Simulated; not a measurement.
# Ba2WNiO6, a composed functional: a self-consistent calculation at fixed positions

Program: an electronic-structure code (development build), plane waves with its own PAW datasets. The cell is a slab in vacuum. It was generated, and needn't be a real material.

## Input

Lengths are in Å, energies in eV and positions fractional. Keys for the starting density, mixing and convergence are left out.

```yaml
crystal:
  lattice:
    - [5.809558, 0.0, 0.0]
    - [2.830417, -4.957038, 0.0]
    - [0.0, 0.0, 13.485001]
  atoms:
    - { symbol: Ba, position: [0.382164, 0.376155, 0.131512] }
    - { symbol: Ba, position: [0.048957, 0.044906, 0.305856] }
    - { symbol: W, position: [0.048636, 0.046954, 0.042907], spin: 1.0 }
    - { symbol: Ni, position: [0.718996, 0.70977, 0.214445], spin: 2.0 }
    - { symbol: O, position: [0.366888, 0.889541, 0.130905] }
    - { symbol: O, position: [0.888381, 0.354941, 0.136055] }
    - { symbol: O, position: [0.049104, 0.549511, 0.306044] }
    - { symbol: O, position: [0.556079, 0.057413, 0.309833] }
    - { symbol: O, position: [0.552083, 0.546581, 0.311095] }
    - { symbol: O, position: [0.873115, 0.873714, 0.12917] }
kpoints:
  mp_grid: { grid: [4, 4, 1], shift: [0.5, 0.0, 0.0] }
magnetization:
  spin_polarized: true
scf:
  occupations: { method: gaussian, width: 0.0885 }
hamiltonian:
  pseudopotentials: { kind: paw }
  xc: { exchange: { pbe: 0.75, rpw86: 0.25 }, correlation: lda }
basis:
  ecutwfc: 420
```

## Result

- Free energy: -31878.5498 eV per cell, -3187.8550 eV per atom (its zero depends on the PAW datasets)
- Energy extrapolated to zero smearing: -31878.5302 eV per cell
- Valence electrons: 88
- k-points at the start of the run: 8
- Spin: collinear
- Total spin moment of the cell: about 2.0 μB

Electrons near each atom are the smooth valence density's integral over a sphere (radii in Å: Ba 1.40, W 1.40, Ni 1.38, O 0.95). The spheres may overlap, only waves up to 11 Å⁻¹ are summed, and the values aren't ionic charges. The spin moments are the program's own, from other spheres that don't overlap.

| Atom | Electrons | Spin moment, μB |
|---|---|---|
| Ba 1 | 7.37 | 0.01 |
| Ba 2 | 7.35 | 0.00 |
| W 3 | 12.33 | 0.76 |
| Ni 4 | 17.62 | 0.55 |
| O 5 | 5.64 | 0.03 |
| O 6 | 5.66 | 0.03 |
| O 7 | 5.42 | -0.22 |
| O 8 | 5.39 | -0.28 |
| O 9 | 5.40 | -0.34 |
| O 10 | 5.62 | 0.03 |

Long-wave Fourier components of the smooth valence density, as its integral over the cell times exp(-iG·r), in electrons:

| h k l | d, Å | Re | Im |
|---|---|---|---|
| 0 0 1 | 13.485 | 25.3 | -66.3 |
| 0 0 2 | 6.742 | -25.8 | -21.4 |
| 1 0 0 | 5.045 | 7.66 | 11.6 |
| 1 1 0 | 4.979 | -4.35 | -11.9 |
| 0 1 0 | 4.957 | 7.02 | 10.5 |
| 1 0 1 | 4.725 | 22.5 | -0.59 |
| 1 0 -1 | 4.725 | -4.94 | 0.06 |
| 1 1 1 | 4.671 | -2.71 | 3.82 |
| 1 1 -1 | 4.671 | 12.4 | -17.1 |
| 0 1 1 | 4.653 | 21.5 | 0.56 |
| 0 1 -1 | 4.653 | -3.69 | -0.65 |
| 0 0 3 | 4.495 | -0.56 | 1.44 |
| 1 0 2 | 4.039 | 13.7 | -19.5 |
| 1 0 -2 | 4.039 | 5.33 | -11.9 |

This state isn't known to be the ground state.
